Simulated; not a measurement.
# Cs2TiKCl6, r2SCAN: a self-consistent calculation at fixed positions

Program: an electronic-structure code (development build), plane waves with its own PAW datasets. The cell is a known structure type with other elements put in, at an estimated volume. It was generated, and needn't be a real material.

## Input

Lengths are in Å, energies in eV and positions fractional. Keys for the starting density, mixing and convergence are left out.

```yaml
crystal:
  lattice:
    - [0.0, 5.149772, 5.149772]
    - [5.149772, 0.0, 5.149772]
    - [5.149772, 5.149772, 0.0]
  atoms:
    - { symbol: Cs, position: [0.25, 0.25, 0.25] }
    - { symbol: Cs, position: [0.75, 0.75, 0.75] }
    - { symbol: Ti, position: [0.0, 0.0, 0.0] }
    - { symbol: K, position: [0.5, 0.5, 0.5] }
    - { symbol: Cl, position: [0.784, 0.216, 0.216] }
    - { symbol: Cl, position: [0.216, 0.784, 0.216] }
    - { symbol: Cl, position: [0.216, 0.784, 0.784] }
    - { symbol: Cl, position: [0.784, 0.216, 0.784] }
    - { symbol: Cl, position: [0.216, 0.216, 0.784] }
    - { symbol: Cl, position: [0.784, 0.784, 0.216] }
kpoints:
  mp_grid: { grid: [3, 3, 3], shift: [0.0, 0.0, 0.0] }
magnetization:
  spin_polarized: false
scf:
  occupations: { method: gaussian, width: 0.0103 }
  lower_state_search: "off"
hamiltonian:
  pseudopotentials: { kind: paw }
  xc: r2scan
basis:
  ecutwfc: 500
```

## Result

- Free energy: -21939.7648 eV per cell, -2193.9765 eV per atom (its zero depends on the PAW datasets)
- Energy extrapolated to zero smearing: -21939.7632 eV per cell
- Valence electrons: 81
- k-points at the start of the run: 4
- Spin: not polarised

Electrons near each atom are the smooth valence density's integral over a sphere (radii in Å: Cs 1.40, Ti 1.40, K 1.40, Cl 1.28). The spheres may overlap, only waves up to 11 Å⁻¹ are summed, and the values aren't ionic charges.

| Atom | Electrons |
|---|---|
| Cs 1 | 6.68 |
| Cs 2 | 6.68 |
| Ti 3 | 11.78 |
| K 4 | 7.90 |
| Cl 5 | 6.36 |
| Cl 6 | 6.36 |
| Cl 7 | 6.36 |
| Cl 8 | 6.36 |
| Cl 9 | 6.36 |
| Cl 10 | 6.36 |

Long-wave Fourier components of the smooth valence density, as its integral over the cell times exp(-iG·r), in electrons:

| h k l | d, Å | Re | Im |
|---|---|---|---|
| 0 1 0 | 5.946 | 10.3 | 0.00 |
| 1 0 0 | 5.946 | 10.3 | 0.00 |
| 1 1 1 | 5.946 | 10.3 | 0.00 |
| 0 0 1 | 5.946 | 10.3 | 0.00 |
| 0 1 1 | 5.150 | 17.2 | 0.00 |
| 1 0 1 | 5.150 | 17.2 | 0.00 |
| 1 1 0 | 5.150 | 17.2 | 0.00 |
| 1 2 1 | 3.641 | 15.0 | 0.00 |
| 1 -1 0 | 3.641 | 15.0 | 0.00 |
| 2 1 1 | 3.641 | 15.0 | 0.00 |
| 0 1 -1 | 3.641 | 15.0 | 0.00 |
| 1 0 -1 | 3.641 | 15.0 | 0.00 |
| 1 1 2 | 3.641 | 15.0 | 0.00 |
| 0 2 1 | 3.105 | 0.92 | 0.00 |

This state isn't known to be the ground state.
